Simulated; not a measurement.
# Ga3Cu3La3, PBE: a self-consistent calculation at fixed positions

Program: an electronic-structure code (development build), plane waves with its own PAW datasets. The cell is a known structure type with other elements put in, then strained and with its atoms displaced. It was generated, and needn't be a real material.

## Input

Lengths are in Å, energies in eV and positions fractional. Keys for the starting density, mixing and convergence are left out.

```yaml
crystal:
  lattice:
    - [7.607562, -0.092903, 0.047156]
    - [-3.884238, 5.956767, -0.100623]
    - [0.028509, -0.053786, 4.432519]
  atoms:
    - { symbol: Ga, position: [0.326151, 0.647884, 0.474008] }
    - { symbol: Ga, position: [0.702582, 0.326861, 0.51592] }
    - { symbol: Ga, position: [0.977337, 0.001505, 0.059296] }
    - { symbol: Cu, position: [0.30951, 0.015393, 0.498291] }
    - { symbol: Cu, position: [0.777624, 0.743016, 0.48866] }
    - { symbol: Cu, position: [0.985899, 0.268027, 0.5467] }
    - { symbol: La, position: [0.587222, 0.97279, 0.020506] }
    - { symbol: La, position: [0.475916, 0.429767, 0.056933] }
    - { symbol: La, position: [0.041014, 0.568823, 0.95094] }
kpoints:
  mp_grid: { grid: [3, 3, 4], shift: [0.0, 0.5, 0.0] }
magnetization:
  spin_polarized: false
scf:
  occupations: { method: fermi_dirac }
  lower_state_search: "off"
hamiltonian:
  pseudopotentials: { kind: paw }
  xc: pbe
basis:
  ecutwfc: 420
```

## Result

- Free energy: -49976.5657 eV per cell, -5552.9517 eV per atom (its zero depends on the PAW datasets)
- Energy extrapolated to zero smearing: -49976.4425 eV per cell
- Valence electrons: 129
- k-points at the start of the run: 19
- Spin: not polarised

Electrons near each atom are the smooth valence density's integral over a sphere (radii in Å: Ga 1.40, Cu 1.40, La 1.40). The spheres may overlap, only waves up to 11 Å⁻¹ are summed, and the values aren't ionic charges.

| Atom | Electrons |
|---|---|
| Ga 1 | 12.25 |
| Ga 2 | 12.25 |
| Ga 3 | 11.91 |
| Cu 4 | 18.34 |
| Cu 5 | 18.40 |
| Cu 6 | 18.58 |
| La 7 | 8.34 |
| La 8 | 8.24 |
| La 9 | 8.35 |

Long-wave Fourier components of the smooth valence density, as its integral over the cell times exp(-iG·r), in electrons:

| h k l | d, Å | Re | Im |
|---|---|---|---|
| 1 -1 0 | 6.471 | 0.34 | 2.33 |
| 1 0 0 | 6.322 | 9.62 | 6.02 |
| 0 1 0 | 5.907 | 7.21 | -1.36 |
| 0 0 1 | 4.431 | -41.6 | -2.33 |
| 2 -1 0 | 3.803 | 8.36 | 33.5 |
| 1 -1 1 | 3.698 | 6.44 | -4.00 |
| 1 0 -1 | 3.634 | 1.09 | -6.16 |
| 1 0 1 | 3.623 | -0.59 | 4.44 |
| 1 -1 -1 | 3.616 | 10.4 | 12.9 |
| 0 1 -1 | 3.588 | -3.74 | 6.70 |
| 1 -2 0 | 3.534 | 4.56 | -28.2 |
| 0 1 1 | 3.503 | 9.21 | -1.71 |
| 1 1 0 | 3.461 | 1.95 | -18.4 |
| 2 -2 0 | 3.235 | -1.19 | -4.87 |

This state isn't known to be the ground state.
